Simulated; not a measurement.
# AgMg2Er, r2SCAN: a self-consistent calculation at fixed positions

Program: an electronic-structure code (development build), plane waves with its own PAW datasets. The cell is a known structure type with other elements put in, then strained and with its atoms displaced. It was generated, and needn't be a real material.

## Input

Lengths are in Å, energies in eV and positions fractional. Keys for the starting density, mixing and convergence are left out.

```yaml
crystal:
  lattice:
    - [-0.047234, 3.637179, 3.520045]
    - [3.527563, 0.022301, 3.45051]
    - [3.555731, 3.595812, -0.005867]
  atoms:
    - { symbol: Ag, position: [0.982162, 0.064846, 0.933456] }
    - { symbol: Mg, position: [0.217715, 0.23748, 0.250924] }
    - { symbol: Mg, position: [0.753362, 0.707822, 0.772823] }
    - { symbol: Er, position: [0.439454, 0.542579, 0.559186] }
kpoints:
  mp_grid: { grid: [4, 5, 5], shift: [0.0, 0.5, 0.0] }
magnetization:
  spin_polarized: false
scf:
  occupations: { method: fermi_dirac }
  lower_state_search: standard
hamiltonian:
  pseudopotentials: { kind: paw }
  xc: r2scan
basis:
  ecutwfc: 500
```

## Result

- Free energy: -23553.0377 eV per cell, -5888.2594 eV per atom (its zero depends on the PAW datasets)
- Energy extrapolated to zero smearing: -23552.8253 eV per cell
- Valence electrons: 61
- k-points at the start of the run: 51
- Spin: not polarised

Electrons near each atom are the smooth valence density's integral over a sphere (radii in Å: Ag 1.40, Mg 1.40, Er 1.40). The spheres may overlap, only waves up to 11 Å⁻¹ are summed, and the values aren't ionic charges.

| Atom | Electrons |
|---|---|
| Ag 1 | 18.09 |
| Mg 2 | 8.98 |
| Mg 3 | 9.01 |
| Er 4 | 20.04 |

Long-wave Fourier components of the smooth valence density, as its integral over the cell times exp(-iG·r), in electrons:

| h k l | d, Å | Re | Im |
|---|---|---|---|
| 1 0 0 | 4.163 | 1.00 | -4.54 |
| 0 0 1 | 4.099 | -0.96 | 12.3 |
| 1 1 1 | 4.089 | -2.86 | 5.98 |
| 0 1 0 | 4.054 | -4.04 | -1.74 |
| 1 0 1 | 3.605 | 13.3 | 7.10 |
| 0 1 1 | 3.565 | 11.8 | -10.9 |
| 1 1 0 | 3.487 | 14.5 | -6.21 |
| 1 -1 0 | 2.541 | 32.5 | 12.2 |
| 2 1 1 | 2.529 | 35.6 | 7.60 |
| 1 1 2 | 2.528 | 32.5 | -0.57 |
| 1 0 -1 | 2.520 | 32.5 | 7.64 |
| 0 1 -1 | 2.484 | 32.2 | -3.41 |
| 1 2 1 | 2.467 | 33.1 | -4.83 |
| 2 0 1 | 2.183 | -6.59 | 0.88 |

This state isn't known to be the ground state.
